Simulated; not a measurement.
# O4Cu2Sr2, r2SCAN +U: a self-consistent calculation at fixed positions

Program: an electronic-structure code (development build), plane waves with its own PAW datasets. The cell matches entry 1525982 of the Crystallography Open Database, at 0.979 times its volume per atom.

## Input

Lengths are in Å, energies in eV and positions fractional. Keys for the starting density, mixing and convergence are left out.

```yaml
crystal:
  lattice:
    - [1.77308611, 8.10050174, 0.0]
    - [1.77308611, -8.10050174, 0.0]
    - [0.0, 0.0, -3.85591627]
  atoms:
    - { symbol: O, position: [0.942, 0.058, 0.75] }
    - { symbol: O, position: [0.058, 0.942, 0.25] }
    - { symbol: O, position: [0.181, 0.819, 0.75] }
    - { symbol: O, position: [0.819, 0.181, 0.25] }
    - { symbol: Cu, position: [0.062, 0.938, 0.75], spin: 1.0 }
    - { symbol: Cu, position: [0.938, 0.062, 0.25], spin: 1.0 }
    - { symbol: Sr, position: [0.32, 0.68, 0.75] }
    - { symbol: Sr, position: [0.68, 0.32, 0.25] }
kpoints:
  mp_grid: { grid: [5, 5, 5], shift: [0.0, 0.0, 0.0] }
magnetization:
  spin_polarized: true
scf:
  occupations: { method: tetrahedron }
hamiltonian:
  pseudopotentials: { kind: paw }
  xc: r2scan
  hubbard: { projectors: atomic, sites: [{ species: Cu, l: d, u_eff: 6.99 }] }
basis:
  ecutwfc: 500
```

## Result

- Free energy: -22649.0986 eV per cell, -2831.1373 eV per atom (its zero depends on the PAW datasets)
- Valence electrons: 82
- k-points at the start of the run: 27
- Spin: collinear
- Total spin moment of the cell: about 2.0 μB

Electrons near each atom are the smooth valence density's integral over a sphere (radii in Å: O 0.95, Cu 1.40, Sr 1.40). The spheres may overlap, only waves up to 11 Å⁻¹ are summed, and the values aren't ionic charges. The spin moments are the program's own, from other spheres that don't overlap.

| Atom | Electrons | Spin moment, μB |
|---|---|---|
| O 1 | 5.71 | 0.24 |
| O 2 | 5.71 | 0.24 |
| O 3 | 5.73 | 0.09 |
| O 4 | 5.73 | 0.09 |
| Cu 5 | 19.15 | 0.66 |
| Cu 6 | 19.15 | 0.66 |
| Sr 7 | 8.22 | 0.00 |
| Sr 8 | 8.22 | 0.00 |

Long-wave Fourier components of the smooth valence density, as its integral over the cell times exp(-iG·r), in electrons:

| h k l | d, Å | Re | Im |
|---|---|---|---|
| 1 -1 0 | 8.101 | 15.8 | 0.00 |
| 2 -2 0 | 4.050 | -2.47 | 0.00 |
| 1 -1 1 | 3.482 | 14.0 | 0.00 |
| 1 -1 -1 | 3.482 | -14.0 | 0.00 |
| 0 1 0 | 3.464 | 37.0 | 0.00 |
| 1 0 0 | 3.464 | 37.0 | 0.00 |
| 1 -2 0 | 2.964 | 15.4 | 0.00 |
| 2 -1 0 | 2.964 | 15.4 | 0.00 |
| 2 -2 1 | 2.793 | 19.1 | 0.00 |
| 2 -2 -1 | 2.793 | -19.1 | 0.00 |
| 3 -3 0 | 2.700 | -9.47 | 0.00 |
| 0 1 1 | 2.577 | -21.7 | 0.00 |
| 0 1 -1 | 2.577 | 21.7 | 0.00 |
| 1 0 1 | 2.577 | 21.7 | 0.00 |

This state isn't known to be the ground state.
